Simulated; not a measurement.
# SbNaF6, a composed functional: a self-consistent calculation at fixed positions

Program: an electronic-structure code (development build), plane waves with its own PAW datasets. The cell is a known structure type with other elements put in, at an estimated volume, with no exact symmetry. It was generated, and needn't be a real material.

## Input

Lengths are in Å, energies in eV and positions fractional. Keys for the starting density, mixing and convergence are left out.

```yaml
crystal:
  lattice:
    - [0.07458763, 4.31313305, 4.3090104]
    - [4.34199666, 0.03703089, 4.34656714]
    - [4.32094774, 4.32964087, 0.05807981]
  atoms:
    - { symbol: Sb, position: [0.009301, 0.997912, 0.990974] }
    - { symbol: Na, position: [0.507086, 0.497648, 0.498172] }
    - { symbol: F, position: [0.803702, 0.213963, 0.219496] }
    - { symbol: F, position: [0.219215, 0.787106, 0.233568] }
    - { symbol: F, position: [0.215436, 0.783808, 0.773333] }
    - { symbol: F, position: [0.768023, 0.216761, 0.797783] }
    - { symbol: F, position: [0.20909, 0.230762, 0.791443] }
    - { symbol: F, position: [0.753625, 0.784046, 0.240097] }
kpoints:
  mp_grid: { grid: [4, 4, 4], shift: [0.0, 0.0, 0.0] }
magnetization:
  spin_polarized: false
scf:
  occupations: { method: fermi_dirac }
  lower_state_search: "off"
hamiltonian:
  pseudopotentials: { kind: paw }
  xc: { exchange: rpbe, correlation: lyp }
basis:
  ecutwfc: 420
```

## Result

- Free energy: -12851.2342 eV per cell, -1606.4043 eV per atom (its zero depends on the PAW datasets)
- Energy extrapolated to zero smearing: -12851.2342 eV per cell
- Valence electrons: 66
- k-points at the start of the run: 36
- Spin: not polarised

Electrons near each atom are the smooth valence density's integral over a sphere (radii in Å: Sb 1.40, Na 1.40, F 0.96). The spheres may overlap, only waves up to 11 Å⁻¹ are summed, and the values aren't ionic charges.

| Atom | Electrons |
|---|---|
| Sb 1 | 14.15 |
| Na 2 | 8.22 |
| F 3 | 6.74 |
| F 4 | 6.71 |
| F 5 | 6.75 |
| F 6 | 6.75 |
| F 7 | 6.76 |
| F 8 | 6.69 |

Long-wave Fourier components of the smooth valence density, as its integral over the cell times exp(-iG·r), in electrons:

| h k l | d, Å | Re | Im |
|---|---|---|---|
| 1 1 1 | 5.029 | 8.83 | 0.01 |
| 0 1 0 | 4.972 | 11.6 | -0.08 |
| 0 0 1 | 4.939 | 10.5 | 0.04 |
| 1 0 0 | 4.914 | 11.0 | -0.17 |
| 1 0 1 | 4.303 | 31.3 | 0.18 |
| 1 1 0 | 4.298 | 31.1 | -1.87 |
| 0 1 1 | 4.293 | 31.3 | -2.64 |
| 1 2 1 | 3.072 | 5.43 | 0.32 |
| 1 1 2 | 3.058 | 5.42 | 1.00 |
| 2 1 1 | 3.048 | 5.04 | -2.44 |
| 0 1 -1 | 3.034 | 5.91 | -1.95 |
| 1 -1 0 | 3.020 | 6.28 | 0.89 |
| 1 0 -1 | 3.004 | 5.97 | -1.30 |
| 1 2 2 | 2.615 | -0.72 | 0.10 |

This state isn't known to be the ground state.
